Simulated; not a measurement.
# AgNMn3, PBE: a self-consistent calculation at fixed positions

Program: an electronic-structure code (development build), plane waves with its own PAW datasets. The cell matches entry 1509463 of the Crystallography Open Database, at 1.038 times its volume per atom.

## Input

Lengths are in Å, energies in eV and positions fractional. Keys for the starting density, mixing and convergence are left out.

```yaml
crystal:
  lattice:
    - [4.069516, 0.0, 0.0]
    - [0.0, 4.069516, 0.0]
    - [0.0, 0.0, 4.069516]
  atoms:
    - { symbol: Ag, position: [0.0, 0.0, 0.0] }
    - { symbol: "N", position: [0.5, 0.5, 0.5] }
    - { symbol: Mn, position: [0.0, 0.5, 0.5] }
    - { symbol: Mn, position: [0.5, 0.0, 0.5] }
    - { symbol: Mn, position: [0.5, 0.5, 0.0] }
kpoints:
  mp_grid: { grid: [5, 5, 5], shift: [0.5, 0.5, 0.5] }
magnetization:
  spin_polarized: false
scf:
  occupations: { method: methfessel_paxton, width: 0.1941 }
  lower_state_search: "off"
hamiltonian:
  pseudopotentials: { kind: paw }
  xc: pbe
basis:
  ecutwfc: 420
```

## Result

- Free energy: -19669.0424 eV per cell, -3933.8085 eV per atom (its zero depends on the PAW datasets)
- Energy extrapolated to zero smearing: -19669.0447 eV per cell
- Valence electrons: 69
- k-points at the start of the run: 10
- Spin: not polarised

Electrons near each atom are the smooth valence density's integral over a sphere (radii in Å: Ag 1.40, N 1.02, Mn 1.40). The spheres may overlap, only waves up to 11 Å⁻¹ are summed, and the values aren't ionic charges.

| Atom | Electrons |
|---|---|
| Ag 1 | 18.11 |
| N 2 | 4.95 |
| Mn 3 | 14.53 |
| Mn 4 | 14.53 |
| Mn 5 | 14.53 |

Long-wave Fourier components of the smooth valence density, as its integral over the cell times exp(-iG·r), in electrons:

| h k l | d, Å | Re | Im |
|---|---|---|---|
| 0 0 1 | 4.069 | -0.99 | 0.00 |
| 0 1 0 | 4.069 | -0.99 | 0.00 |
| 1 0 0 | 4.069 | -0.99 | 0.00 |
| 0 1 1 | 2.878 | 5.29 | 0.00 |
| 0 1 -1 | 2.878 | 5.29 | 0.00 |
| 1 0 1 | 2.878 | 5.29 | 0.00 |
| 1 0 -1 | 2.878 | 5.29 | 0.00 |
| 1 1 0 | 2.878 | 5.29 | 0.00 |
| 1 -1 0 | 2.878 | 5.29 | 0.00 |
| 1 1 1 | 2.349 | 33.5 | 0.00 |
| 1 1 -1 | 2.349 | 33.5 | 0.00 |
| 1 -1 1 | 2.349 | 33.5 | 0.00 |
| 1 -1 -1 | 2.349 | 33.5 | 0.00 |
| 0 0 2 | 2.035 | 33.4 | 0.00 |

This state isn't known to be the ground state.
